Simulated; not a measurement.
# O7In2As2, PBE: a self-consistent calculation at fixed positions

Program: an electronic-structure code (development build), plane waves with its own PAW datasets. The cell is a known structure type with other elements put in, at an estimated volume. It was generated, and needn't be a real material.

## Input

Lengths are in Å, energies in eV and positions fractional. Keys for the starting density, mixing and convergence are left out.

```yaml
crystal:
  lattice:
    - [-3.335039, 0.0, 4.41298]
    - [1.033255, -4.86106, 0.0]
    - [3.335039, 0.0, 4.41298]
  atoms:
    - { symbol: O, position: [0.0, 0.0, 0.0] }
    - { symbol: O, position: [0.59, 0.782, 0.41] }
    - { symbol: O, position: [0.41, 0.218, 0.59] }
    - { symbol: O, position: [0.922, 0.289, 0.402] }
    - { symbol: O, position: [0.402, 0.711, 0.922] }
    - { symbol: O, position: [0.078, 0.711, 0.598] }
    - { symbol: O, position: [0.598, 0.289, 0.078] }
    - { symbol: In, position: [0.307, 0.5, 0.307] }
    - { symbol: In, position: [0.693, 0.5, 0.693] }
    - { symbol: As, position: [0.768, 0.092, 0.232] }
    - { symbol: As, position: [0.232, 0.908, 0.768] }
kpoints:
  mp_grid: { grid: [4, 4, 4], shift: [0.0, 0.5, 0.0] }
magnetization:
  spin_polarized: false
scf:
  occupations: { method: fermi_dirac, width: 0.0559 }
  lower_state_search: "off"
hamiltonian:
  pseudopotentials: { kind: paw }
  xc: pbe
basis:
  ecutwfc: 420
```

## Result

- Free energy: -24874.4961 eV per cell, -2261.3178 eV per atom (its zero depends on the PAW datasets)
- Energy extrapolated to zero smearing: -24874.4901 eV per cell
- Valence electrons: 98
- k-points at the start of the run: 20
- Spin: not polarised

Electrons near each atom are the smooth valence density's integral over a sphere (radii in Å: O 0.95, In 1.40, As 1.40). The spheres may overlap, only waves up to 11 Å⁻¹ are summed, and the values aren't ionic charges.

| Atom | Electrons |
|---|---|
| O 1 | 5.95 |
| O 2 | 5.80 |
| O 3 | 5.80 |
| O 4 | 5.78 |
| O 5 | 5.78 |
| O 6 | 5.78 |
| O 7 | 5.78 |
| In 8 | 11.59 |
| In 9 | 11.59 |
| As 10 | 16.29 |
| As 11 | 16.29 |

Long-wave Fourier components of the smooth valence density, as its integral over the cell times exp(-iG·r), in electrons:

| h k l | d, Å | Re | Im |
|---|---|---|---|
| 0 0 1 | 5.247 | -7.55 | 0.00 |
| 1 0 0 | 5.247 | -7.55 | 0.00 |
| 0 1 0 | 4.861 | 2.72 | 0.00 |
| 1 0 1 | 4.413 | 15.6 | 0.00 |
| 0 1 1 | 3.906 | -5.59 | 0.00 |
| 1 -1 0 | 3.906 | -5.59 | 0.00 |
| 0 1 -1 | 3.301 | 26.5 | 0.00 |
| 1 1 0 | 3.301 | 26.5 | 0.00 |
| 1 1 1 | 3.267 | 38.0 | 0.00 |
| 1 -1 1 | 3.267 | 38.0 | 0.00 |
| 1 0 -1 | 3.262 | -14.1 | 0.00 |
| 1 -1 -1 | 3.014 | -34.1 | 0.00 |
| 1 0 2 | 2.682 | 10.2 | 0.00 |
| 2 0 1 | 2.682 | 10.2 | 0.00 |

This state isn't known to be the ground state.
